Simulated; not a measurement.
# O, r2SCAN: a self-consistent calculation at fixed positions

Program: an electronic-structure code (development build), plane waves with its own PAW datasets. The system is an isolated atom, molecule or cluster in a periodic box.

## Input

Lengths are in Å, energies in eV and positions fractional. Keys for the starting density, mixing and convergence are left out.

```yaml
crystal:
  lattice:
    - [8.425468, 0.0, 0.0]
    - [0.0, 9.7915, 0.0]
    - [0.0, 0.0, 9.748683]
  atoms:
    - { symbol: O, position: [0.196364, 0.151794, 0.078524] }
kpoints:
  mp_grid: { grid: [1, 1, 1], shift: [0.0, 0.0, 0.0] }
magnetization:
  spin_polarized: false
scf:
  occupations: { method: fermi_dirac, width: 0.0177 }
  lower_state_search: "off"
hamiltonian:
  pseudopotentials: { kind: paw }
  xc: r2scan
basis:
  ecutwfc: 500
```

## Result

- Free energy: -560.3299 eV per cell, -560.3299 eV per atom (its zero depends on the PAW datasets)
- Energy extrapolated to zero smearing: -560.2961 eV per cell
- Valence electrons: 6
- k-points at the start of the run: 1
- Spin: not polarised

Electrons near each atom are the smooth valence density's integral over a sphere (radii in Å: O 0.95). The spheres may overlap, only waves up to 11 Å⁻¹ are summed, and the values aren't ionic charges.

| Atom | Electrons |
|---|---|
| O 1 | 5.02 |

Long-wave Fourier components of the smooth valence density, as its integral over the cell times exp(-iG·r), in electrons:

| h k l | d, Å | Re | Im |
|---|---|---|---|
| 0 1 0 | 9.791 | 3.35 | -4.72 |
| 0 0 1 | 9.749 | 5.09 | -2.74 |
| 1 0 0 | 8.425 | 1.89 | -5.39 |
| 0 1 1 | 6.908 | 0.69 | -5.54 |
| 0 1 -1 | 6.908 | 5.00 | -2.48 |
| 1 1 0 | 6.386 | -3.19 | -4.50 |
| 1 -1 0 | 6.386 | 5.30 | -1.52 |
| 1 0 1 | 6.375 | -0.86 | -5.44 |
| 1 0 -1 | 6.375 | 4.07 | -3.72 |
| 1 1 1 | 5.342 | -4.76 | -2.36 |
| 1 1 -1 | 5.342 | -0.65 | -5.28 |
| 1 -1 1 | 5.342 | 3.81 | -3.71 |
| 1 -1 -1 | 5.342 | 5.20 | 1.13 |
| 0 2 0 | 4.896 | -1.72 | -4.91 |

This state isn't known to be the ground state.
